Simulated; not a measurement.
# V2Cr4O8, PBE +U: a self-consistent calculation at fixed positions

Program: an electronic-structure code (development build), plane waves with its own PAW datasets. The cell is a known structure type with other elements put in, at an estimated volume. It was generated, and needn't be a real material.

## Input

Lengths are in Å, energies in eV and positions fractional. Keys for the starting density, mixing and convergence are left out.

```yaml
crystal:
  lattice:
    - [0.0, 4.17624516, 4.17624516]
    - [4.17624516, 0.0, 4.17624516]
    - [4.17624516, 4.17624516, 0.0]
  atoms:
    - { symbol: V, position: [0.375, 0.375, 0.375] }
    - { symbol: V, position: [0.625, 0.625, 0.625] }
    - { symbol: Cr, position: [0.0, 0.0, 0.0] }
    - { symbol: Cr, position: [0.5, 0.0, 0.0] }
    - { symbol: Cr, position: [0.0, 0.0, 0.5] }
    - { symbol: Cr, position: [0.0, 0.5, 0.0] }
    - { symbol: O, position: [0.23872, 0.23872, 0.23872] }
    - { symbol: O, position: [0.21615, 0.76128, 0.76128] }
    - { symbol: O, position: [0.23872, 0.23872, 0.78386] }
    - { symbol: O, position: [0.76128, 0.21615, 0.76128] }
    - { symbol: O, position: [0.78386, 0.23872, 0.23872] }
    - { symbol: O, position: [0.76128, 0.76128, 0.76128] }
    - { symbol: O, position: [0.23872, 0.78386, 0.23872] }
    - { symbol: O, position: [0.76128, 0.76128, 0.21615] }
kpoints:
  mp_grid: { grid: [4, 4, 4], shift: [0.0, 0.0, 0.0] }
magnetization:
  spin_polarized: true
scf:
  occupations: { method: fermi_dirac, width: 0.0163 }
hamiltonian:
  pseudopotentials: { kind: paw }
  xc: pbe
  hubbard:
    projectors: all-electron-ortho-atomic
    sites:
      - { species: Cr, l: d, u_eff: 2.09 }
      - { species: V, l: d, u_eff: 5.63 }
basis:
  ecutwfc: 420
```

## Result

- Free energy: -23870.8967 eV per cell, -1705.0640 eV per atom (its zero depends on the PAW datasets)
- Energy extrapolated to zero smearing: -23870.8967 eV per cell
- Valence electrons: 130
- k-points at the start of the run: 36 (the crystal's symmetry wasn't imposed)
- Spin: collinear
- Total spin moment of the cell: about 6.0 μB

Electrons near each atom are the smooth valence density's integral over a sphere (radii in Å: V 1.40, Cr 1.40, O 0.95). The spheres may overlap, only waves up to 11 Å⁻¹ are summed, and the values aren't ionic charges. The spin moments are the program's own, from other spheres that don't overlap.

| Atom | Electrons | Spin moment, μB |
|---|---|---|
| V 1 | 12.59 | 2.06 |
| V 2 | 12.59 | 2.06 |
| Cr 3 | 14.09 | -2.34 |
| Cr 4 | 14.09 | -2.34 |
| Cr 5 | 14.09 | 2.48 |
| Cr 6 | 14.09 | 2.48 |
| O 7 | 5.81 | -0.01 |
| O 8 | 5.81 | -0.01 |
| O 9 | 5.81 | -0.01 |
| O 10 | 5.81 | -0.01 |
| O 11 | 5.81 | -0.01 |
| O 12 | 5.81 | -0.01 |
| O 13 | 5.81 | -0.01 |
| O 14 | 5.81 | -0.01 |

Long-wave Fourier components of the smooth valence density, as its integral over the cell times exp(-iG·r), in electrons:

| h k l | d, Å | Re | Im |
|---|---|---|---|
| 0 0 1 | 4.822 | 12.9 | 0.04 |
| 0 1 0 | 4.822 | 12.9 | -0.04 |
| 1 0 0 | 4.822 | 12.8 | 0.00 |
| 1 1 1 | 4.822 | -12.8 | 0.00 |
| 0 1 1 | 4.176 | -0.11 | 0.00 |
| 0 1 -1 | 2.953 | 17.1 | 0.12 |
| 1 0 -1 | 2.953 | 17.2 | 0.06 |
| 1 1 2 | 2.953 | -17.2 | 0.06 |
| 1 -1 0 | 2.953 | 17.2 | -0.06 |
| 1 2 1 | 2.953 | -17.2 | -0.06 |
| 2 1 1 | 2.953 | -17.4 | 0.00 |
| 0 1 2 | 2.518 | 25.8 | -0.08 |
| 0 2 1 | 2.518 | 25.8 | 0.08 |
| 1 0 2 | 2.518 | 25.7 | -0.09 |

This state isn't known to be the ground state.
